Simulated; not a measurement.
# Y4F4S4, r2SCAN: a self-consistent calculation at fixed positions

Program: an electronic-structure code (development build), plane waves with its own PAW datasets. The cell is disordered. It was generated, and needn't be a real material.

## Input

Lengths are in Å, energies in eV and positions fractional. Keys for the starting density, mixing and convergence are left out.

```yaml
crystal:
  lattice:
    - [6.644697, -1.124423, 0.548781]
    - [0.072444, 6.024526, -0.356003]
    - [0.008533, -0.367213, 5.98937]
  atoms:
    - { symbol: "Y", position: [0.885651, 0.868662, 0.59867] }
    - { symbol: "Y", position: [0.090286, 0.385492, 0.429508] }
    - { symbol: F, position: [0.269606, 0.053017, 0.509584] }
    - { symbol: F, position: [0.503191, 0.760227, 0.70026] }
    - { symbol: S, position: [0.191773, 0.202997, 0.829767] }
    - { symbol: S, position: [0.734717, 0.647767, 0.003428] }
    - { symbol: S, position: [0.858102, 0.300114, 0.875814] }
    - { symbol: S, position: [0.509865, 0.589851, 0.328379] }
    - { symbol: F, position: [0.311331, 0.776676, 0.524836] }
    - { symbol: F, position: [0.258586, 0.108821, 0.13058] }
    - { symbol: "Y", position: [0.177438, 0.685989, 0.966019] }
    - { symbol: "Y", position: [0.616124, 0.130167, 0.270111] }
kpoints:
  mp_grid: { grid: [3, 3, 3], shift: [0.5, 0.5, 0.5] }
magnetization:
  spin_polarized: false
scf:
  occupations: { method: fermi_dirac }
  lower_state_search: "off"
hamiltonian:
  pseudopotentials: { kind: paw }
  xc: r2scan
basis:
  ecutwfc: 500
```

## Result

- Free energy: -22302.1968 eV per cell, -1858.5164 eV per atom (its zero depends on the PAW datasets)
- Energy extrapolated to zero smearing: -22302.0781 eV per cell
- Valence electrons: 96
- k-points at the start of the run: 14
- Spin: not polarised

Electrons near each atom are the smooth valence density's integral over a sphere (radii in Å: Y 1.40, F 0.96, S 1.32). The spheres may overlap, only waves up to 11 Å⁻¹ are summed, and the values aren't ionic charges.

| Atom | Electrons |
|---|---|
| Y 1 | 8.76 |
| Y 2 | 8.76 |
| F 3 | 6.76 |
| F 4 | 6.73 |
| S 5 | 5.34 |
| S 6 | 5.28 |
| S 7 | 5.32 |
| S 8 | 5.27 |
| F 9 | 6.75 |
| F 10 | 6.73 |
| Y 11 | 8.67 |
| Y 12 | 8.62 |

Long-wave Fourier components of the smooth valence density, as its integral over the cell times exp(-iG·r), in electrons:

| h k l | d, Å | Re | Im |
|---|---|---|---|
| 1 0 0 | 6.657 | 0.81 | -15.7 |
| 0 0 1 | 5.941 | -9.82 | 0.90 |
| 0 1 0 | 5.925 | 7.52 | 6.29 |
| 1 -1 0 | 4.796 | -3.30 | 3.68 |
| 1 0 1 | 4.607 | 2.40 | 12.1 |
| 0 1 -1 | 4.439 | 6.03 | -4.11 |
| 1 0 -1 | 4.276 | 2.92 | -2.20 |
| 1 1 0 | 4.129 | -5.20 | -11.9 |
| 1 -1 1 | 4.018 | -7.61 | -3.89 |
| 0 1 1 | 3.987 | -20.2 | -3.75 |
| 1 -1 -1 | 3.499 | 5.47 | -10.5 |
| 1 1 -1 | 3.436 | -5.74 | -0.57 |
| 1 1 1 | 3.347 | 6.49 | 6.06 |
| 2 0 0 | 3.328 | -12.2 | -3.78 |

This state isn't known to be the ground state.
